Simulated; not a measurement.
# Tl4F2Se6, PBE: a self-consistent calculation at fixed positions

Program: an electronic-structure code (development build), plane waves with its own PAW datasets. The cell is a known structure type with other elements put in, then strained and with its atoms displaced. It was generated, and needn't be a real material.

## Input

Lengths are in Å, energies in eV and positions fractional. Keys for the starting density, mixing and convergence are left out.

```yaml
crystal:
  lattice:
    - [8.09332, 0.044679, 0.034061]
    - [0.021251, 3.87296, 0.017984]
    - [-1.323098, 0.041117, 10.429929]
  atoms:
    - { symbol: Tl, position: [0.053814, 0.248974, 0.66603] }
    - { symbol: Tl, position: [0.976442, 0.746875, 0.337661] }
    - { symbol: Tl, position: [0.739014, 0.226193, 0.00974] }
    - { symbol: Tl, position: [0.262923, 0.802698, 0.996624] }
    - { symbol: F, position: [0.401671, 0.228619, 0.293664] }
    - { symbol: F, position: [0.5879, 0.696575, 0.690426] }
    - { symbol: Se, position: [0.124312, 0.246144, 0.181599] }
    - { symbol: Se, position: [0.829961, 0.741801, 0.838221] }
    - { symbol: Se, position: [0.43466, 0.251736, 0.778645] }
    - { symbol: Se, position: [0.533038, 0.771, 0.235198] }
    - { symbol: Se, position: [0.656227, 0.263042, 0.493486] }
    - { symbol: Se, position: [0.339715, 0.802263, 0.484047] }
kpoints:
  mp_grid: { grid: [3, 5, 2], shift: [0.0, 0.5, 0.5] }
magnetization:
  spin_polarized: false
scf:
  occupations: { method: fermi_dirac }
  lower_state_search: "off"
hamiltonian:
  pseudopotentials: { kind: paw }
  xc: pbe
basis:
  ecutwfc: 420
```

## Result

- Free energy: -80200.8960 eV per cell, -6683.4080 eV per atom (its zero depends on the PAW datasets)
- Energy extrapolated to zero smearing: -80200.6967 eV per cell
- Valence electrons: 162
- k-points at the start of the run: 15
- Spin: not polarised

Electrons near each atom are the smooth valence density's integral over a sphere (radii in Å: Tl 1.40, F 0.96, Se 1.40). The spheres may overlap, only waves up to 11 Å⁻¹ are summed, and the values aren't ionic charges.

| Atom | Electrons |
|---|---|
| Tl 1 | 11.14 |
| Tl 2 | 11.19 |
| Tl 3 | 11.18 |
| Tl 4 | 11.14 |
| F 5 | 6.58 |
| F 6 | 6.54 |
| Se 7 | 14.81 |
| Se 8 | 14.77 |
| Se 9 | 14.58 |
| Se 10 | 14.56 |
| Se 11 | 14.50 |
| Se 12 | 14.54 |

Long-wave Fourier components of the smooth valence density, as its integral over the cell times exp(-iG·r), in electrons:

| h k l | d, Å | Re | Im |
|---|---|---|---|
| 0 0 1 | 10.435 | -4.55 | -3.80 |
| 1 0 0 | 8.033 | -17.4 | -3.00 |
| 1 0 -1 | 6.777 | 24.8 | 4.33 |
| 1 0 1 | 6.021 | -2.58 | 0.81 |
| 0 0 2 | 5.218 | -13.9 | 6.49 |
| 1 0 -2 | 4.641 | 11.1 | 8.51 |
| 1 0 2 | 4.151 | -12.4 | 1.03 |
| 2 0 0 | 4.016 | 5.66 | -0.47 |
| 2 0 -1 | 3.911 | -0.60 | 12.2 |
| 0 1 0 | 3.873 | 6.94 | -1.41 |
| 0 1 1 | 3.642 | 7.37 | -5.28 |
| 0 1 -1 | 3.620 | -4.35 | 5.13 |
| 2 0 1 | 3.604 | -31.9 | -4.29 |
| 1 1 0 | 3.505 | -3.63 | -9.69 |

This state isn't known to be the ground state.
